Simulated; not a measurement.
# Ge2Au2Y2, r2SCAN: a self-consistent calculation at fixed positions

Program: an electronic-structure code (development build), plane waves with its own PAW datasets. The cell is strained, with displaced atoms. It was generated, and needn't be a real material.

## Input

Lengths are in Å, energies in eV and positions fractional. Keys for the starting density, mixing and convergence are left out.

```yaml
crystal:
  lattice:
    - [2.162738, 3.793754, -0.063382]
    - [-2.215321, 3.824113, -0.015038]
    - [-0.08012, -0.075035, 7.455998]
  atoms:
    - { symbol: Ge, position: [0.315107, 0.341315, 0.813361] }
    - { symbol: Ge, position: [0.66613, 0.618484, 0.361256] }
    - { symbol: Au, position: [0.339376, 0.326738, 0.271365] }
    - { symbol: Au, position: [0.655087, 0.657069, 0.720322] }
    - { symbol: "Y", position: [0.030277, 0.987578, 0.02082] }
    - { symbol: "Y", position: [0.963038, 0.968739, 0.521654] }
kpoints:
  mp_grid: { grid: [5, 5, 3], shift: [0.5, 0.0, 0.5] }
magnetization:
  spin_polarized: false
scf:
  occupations: { method: fermi_dirac }
  lower_state_search: "off"
hamiltonian:
  pseudopotentials: { kind: paw }
  xc: r2scan
basis:
  ecutwfc: 500
```

## Result

- Free energy: -42657.0852 eV per cell, -7109.5142 eV per atom (its zero depends on the PAW datasets)
- Energy extrapolated to zero smearing: -42657.0707 eV per cell
- Valence electrons: 88
- k-points at the start of the run: 38
- Spin: not polarised

Electrons near each atom are the smooth valence density's integral over a sphere (radii in Å: Ge 1.40, Au 1.40, Y 1.40). The spheres may overlap, only waves up to 11 Å⁻¹ are summed, and the values aren't ionic charges.

| Atom | Electrons |
|---|---|
| Ge 1 | 13.15 |
| Ge 2 | 13.31 |
| Au 3 | 18.05 |
| Au 4 | 18.12 |
| Y 5 | 8.75 |
| Y 6 | 8.98 |

Long-wave Fourier components of the smooth valence density, as the integral over the cell of the density times exp(-iG·r), in electrons:

| h k l | d, Å | Re | Im |
|---|---|---|---|
| 0 0 1 | 7.454 | -8.94 | 1.95 |
| 0 1 0 | 3.818 | -15.1 | -0.71 |
| 1 1 0 | 3.808 | -8.25 | -0.35 |
| 1 0 0 | 3.772 | -12.2 | -0.59 |
| 0 0 2 | 3.727 | -23.0 | 13.7 |
| 1 1 -1 | 3.420 | -5.38 | 9.54 |
| 0 1 1 | 3.411 | -3.86 | -9.55 |
| 1 0 -1 | 3.406 | 10.1 | -12.5 |
| 0 1 -1 | 3.386 | 13.5 | -8.73 |
| 1 1 1 | 3.363 | 8.08 | 5.48 |
| 1 0 1 | 3.327 | -1.97 | -12.5 |
| 1 1 -2 | 2.691 | 23.3 | 5.67 |
| 1 0 -2 | 2.691 | 19.0 | 13.9 |
| 0 1 2 | 2.679 | 28.6 | -5.41 |

This state isn't known to be the ground state.
